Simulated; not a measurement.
# Sn8Nb4, a composed functional: a self-consistent calculation at fixed positions

Program: an electronic-structure code (development build), plane waves with its own PAW datasets. The cell is a crystal's, with a point defect. It was generated, and needn't be a real material.

## Input

Lengths are in Å, energies in eV and positions fractional. Keys for the starting density, mixing and convergence are left out.

```yaml
crystal:
  lattice:
    - [-0.017278, 5.743304, -0.020282]
    - [-0.010409, -2.905996, 9.685442]
    - [5.007064, 2.85657, -0.01996]
  atoms:
    - { symbol: Sn, position: [0.406642, 0.834867, 0.975656] }
    - { symbol: Sn, position: [0.56502, 0.176894, 0.020871] }
    - { symbol: Sn, position: [0.867415, 0.657811, 0.493264] }
    - { symbol: Sn, position: [0.643079, 0.343372, 0.509078] }
    - { symbol: Nb, position: [0.877944, 0.003161, 0.307972] }
    - { symbol: Sn, position: [0.200463, 0.003932, 0.643685] }
    - { symbol: Sn, position: [0.402746, 0.479496, 0.156316] }
    - { symbol: Sn, position: [0.096196, 0.504708, 0.811841] }
    - { symbol: Nb, position: [0.091991, 0.252995, 0.003299] }
    - { symbol: Sn, position: [0.897359, 0.744401, 0.013224] }
    - { symbol: Nb, position: [0.130506, 0.252852, 0.489419] }
    - { symbol: Nb, position: [0.353202, 0.745611, 0.533255] }
kpoints:
  mp_grid: { grid: [4, 2, 4], shift: [0.5, 0.0, 0.5] }
magnetization:
  spin_polarized: false
scf:
  occupations: { method: fermi_dirac, width: 0.0139 }
  lower_state_search: "off"
hamiltonian:
  pseudopotentials: { kind: paw }
  xc: { exchange: r2scan, correlation: pbe }
basis:
  ecutwfc: 500
```

## Result

- Free energy: -66554.7264 eV per cell, -5546.2272 eV per atom (its zero depends on the PAW datasets)
- Energy extrapolated to zero smearing: -66554.7245 eV per cell
- Valence electrons: 164
- k-points at the start of the run: 16
- Spin: not polarised

Electrons near each atom are the smooth valence density's integral over a sphere (radii in Å: Sn 1.40, Nb 1.40). The spheres may overlap, only waves up to 11 Å⁻¹ are summed, and the values aren't ionic charges.

| Atom | Electrons |
|---|---|
| Sn 1 | 12.27 |
| Sn 2 | 12.25 |
| Sn 3 | 12.25 |
| Sn 4 | 12.25 |
| Nb 5 | 11.07 |
| Sn 6 | 12.23 |
| Sn 7 | 12.29 |
| Sn 8 | 12.35 |
| Nb 9 | 11.36 |
| Sn 10 | 12.49 |
| Nb 11 | 11.41 |
| Nb 12 | 11.42 |

Long-wave Fourier components of the smooth valence density, as its integral over the cell times exp(-iG·r), in electrons:

| h k l | d, Å | Re | Im |
|---|---|---|---|
| 0 1 0 | 9.675 | -4.13 | -1.30 |
| 0 0 1 | 5.016 | 0.97 | 1.16 |
| 1 -1 0 | 4.843 | 3.11 | -3.29 |
| 0 2 0 | 4.838 | -18.9 | 1.54 |
| 1 0 0 | 4.833 | 9.69 | -15.3 |
| 1 -1 1 | 4.824 | 2.16 | -9.38 |
| 1 0 1 | 4.805 | 8.46 | 4.40 |
| 0 1 -1 | 4.460 | 6.95 | 1.85 |
| 0 1 1 | 4.446 | -3.35 | -0.98 |
| 1 -2 0 | 3.958 | -6.00 | 6.54 |
| 1 -2 1 | 3.953 | -9.05 | -3.86 |
| 1 1 0 | 3.942 | -1.82 | 0.83 |
| 1 1 1 | 3.922 | 2.40 | 5.10 |
| 0 2 -1 | 3.489 | -3.66 | 1.17 |

This state isn't known to be the ground state.
